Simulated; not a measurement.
# PtMn, PBE: a self-consistent calculation at fixed positions

Program: an electronic-structure code (development build), plane waves with its own PAW datasets. The system is an isolated atom, molecule or cluster in a periodic box.

## Input

Lengths are in Å, energies in eV and positions fractional. Keys for the starting density, mixing and convergence are left out.

```yaml
crystal:
  lattice:
    - [8.55191, 0.0, 0.0]
    - [0.0, 8.003134, 0.0]
    - [0.0, 0.0, 8.75772]
  atoms:
    - { symbol: Pt, position: [0.871249, 0.868891, 0.420322] }
    - { symbol: Mn, position: [0.100626, 0.726262, 0.110105] }
kpoints:
  mp_grid: { grid: [1, 1, 1], shift: [0.0, 0.0, 0.0] }
magnetization:
  spin_polarized: false
scf:
  occupations: { method: fermi_dirac }
  lower_state_search: "off"
hamiltonian:
  pseudopotentials: { kind: paw }
  xc: pbe
basis:
  ecutwfc: 420
```

## Result

- Free energy: -16409.6974 eV per cell, -8204.8487 eV per atom (its zero depends on the PAW datasets)
- Energy extrapolated to zero smearing: -16409.2482 eV per cell
- Valence electrons: 33
- k-points at the start of the run: 1
- Spin: not polarised

Electrons near each atom are the smooth valence density's integral over a sphere (radii in Å: Pt 1.40, Mn 1.40). The spheres may overlap, only waves up to 11 Å⁻¹ are summed, and the values aren't ionic charges.

| Atom | Electrons |
|---|---|
| Pt 1 | 16.50 |
| Mn 2 | 13.64 |

Long-wave Fourier components of the smooth valence density, as its integral over the cell times exp(-iG·r), in electrons:

| h k l | d, Å | Re | Im |
|---|---|---|---|
| 0 0 1 | 8.758 | -4.18 | -17.2 |
| 1 0 0 | 8.552 | 23.1 | 4.03 |
| 0 1 0 | 8.003 | 9.35 | 26.0 |
| 1 0 1 | 6.119 | -0.85 | -28.2 |
| 1 0 -1 | 6.119 | -1.90 | -3.77 |
| 0 1 1 | 5.908 | 3.19 | -4.01 |
| 0 1 -1 | 5.908 | -24.7 | 3.83 |
| 1 1 0 | 5.843 | 5.16 | 27.3 |
| 1 -1 0 | 5.843 | 6.43 | -9.75 |
| 1 1 1 | 4.861 | 19.5 | -7.56 |
| 1 1 -1 | 4.861 | -9.00 | -0.93 |
| 1 -1 1 | 4.861 | -25.5 | -8.07 |
| 1 -1 -1 | 4.861 | -13.7 | -5.21 |
| 0 0 2 | 4.379 | 9.66 | -0.17 |

This state isn't known to be the ground state.
